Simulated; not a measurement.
# Sm2Sn6, r2SCAN: a self-consistent calculation at fixed positions

Program: an electronic-structure code (development build), plane waves with its own PAW datasets. The cell is a known structure type with other elements put in, at an estimated volume. It was generated, and needn't be a real material.

## Input

Lengths are in Å, energies in eV and positions fractional. Keys for the starting density, mixing and convergence are left out.

```yaml
crystal:
  lattice:
    - [4.678393, 4.678393, 0.0]
    - [0.0, 4.678393, 4.678393]
    - [4.678393, 0.0, 4.678393]
  atoms:
    - { symbol: Sm, position: [0.0, 0.0, 0.0], spin: 5.0 }
    - { symbol: Sm, position: [0.5, 0.5, 0.5], spin: 5.0 }
    - { symbol: Sn, position: [0.0, 0.5, 0.0] }
    - { symbol: Sn, position: [0.5, 0.0, 0.5] }
    - { symbol: Sn, position: [0.0, 0.0, 0.5] }
    - { symbol: Sn, position: [0.5, 0.5, 0.0] }
    - { symbol: Sn, position: [0.0, 0.5, 0.5] }
    - { symbol: Sn, position: [0.5, 0.0, 0.0] }
kpoints:
  mp_grid: { grid: [4, 4, 4], shift: [0.0, 0.0, 0.0] }
magnetization:
  spin_polarized: true
  magnetic_field: -108.19
scf:
  occupations: { method: fermi_dirac, width: 0.0161 }
hamiltonian:
  pseudopotentials: { kind: paw }
  xc: r2scan
basis:
  ecutwfc: 500
```

## Result

- Free energy: -52752.1908 eV per cell, -6594.0238 eV per atom (its zero depends on the PAW datasets)
- Energy extrapolated to zero smearing: -52752.1876 eV per cell
- Valence electrons: 116
- k-points at the start of the run: 36 (the crystal's symmetry wasn't imposed)
- Spin: collinear
- Total spin moment of the cell: about -11.4 μB

Electrons near each atom are the smooth valence density's integral over a sphere (radii in Å: Sm 1.40, Sn 1.40). The spheres may overlap, only waves up to 11 Å⁻¹ are summed, and the values aren't ionic charges. The spin moments are the program's own, from other spheres that don't overlap.

| Atom | Electrons | Spin moment, μB |
|---|---|---|
| Sm 1 | 13.80 | -5.63 |
| Sm 2 | 13.80 | -5.63 |
| Sn 3 | 12.24 | 0.02 |
| Sn 4 | 12.24 | 0.02 |
| Sn 5 | 12.24 | 0.01 |
| Sn 6 | 12.24 | 0.01 |
| Sn 7 | 12.24 | 0.01 |
| Sn 8 | 12.24 | 0.01 |

Long-wave Fourier components of the smooth valence density, as its integral over the cell times exp(-iG·r), in electrons:

| h k l | d, Å | Re | Im |
|---|---|---|---|
| 0 1 1 | 4.678 | 2.28 | 0.00 |
| 1 0 1 | 4.678 | 2.28 | 0.00 |
| 1 1 0 | 4.678 | 2.28 | 0.00 |
| 0 1 -1 | 3.308 | 1.26 | 0.00 |
| 1 0 -1 | 3.308 | 1.26 | 0.00 |
| 1 1 2 | 3.308 | 1.27 | 0.00 |
| 1 2 1 | 3.308 | 1.26 | 0.00 |
| 1 -1 0 | 3.308 | 1.27 | 0.00 |
| 2 1 1 | 3.308 | 1.26 | 0.00 |
| 0 0 2 | 2.701 | 59.9 | 0.00 |
| 0 2 0 | 2.701 | 59.9 | 0.00 |
| 2 0 0 | 2.701 | 59.9 | 0.00 |
| 2 2 2 | 2.701 | 59.9 | 0.00 |
| 0 2 2 | 2.339 | 51.0 | 0.00 |

This state isn't known to be the ground state. An open f shell has many self-consistent states, and a run often ends in a higher one.
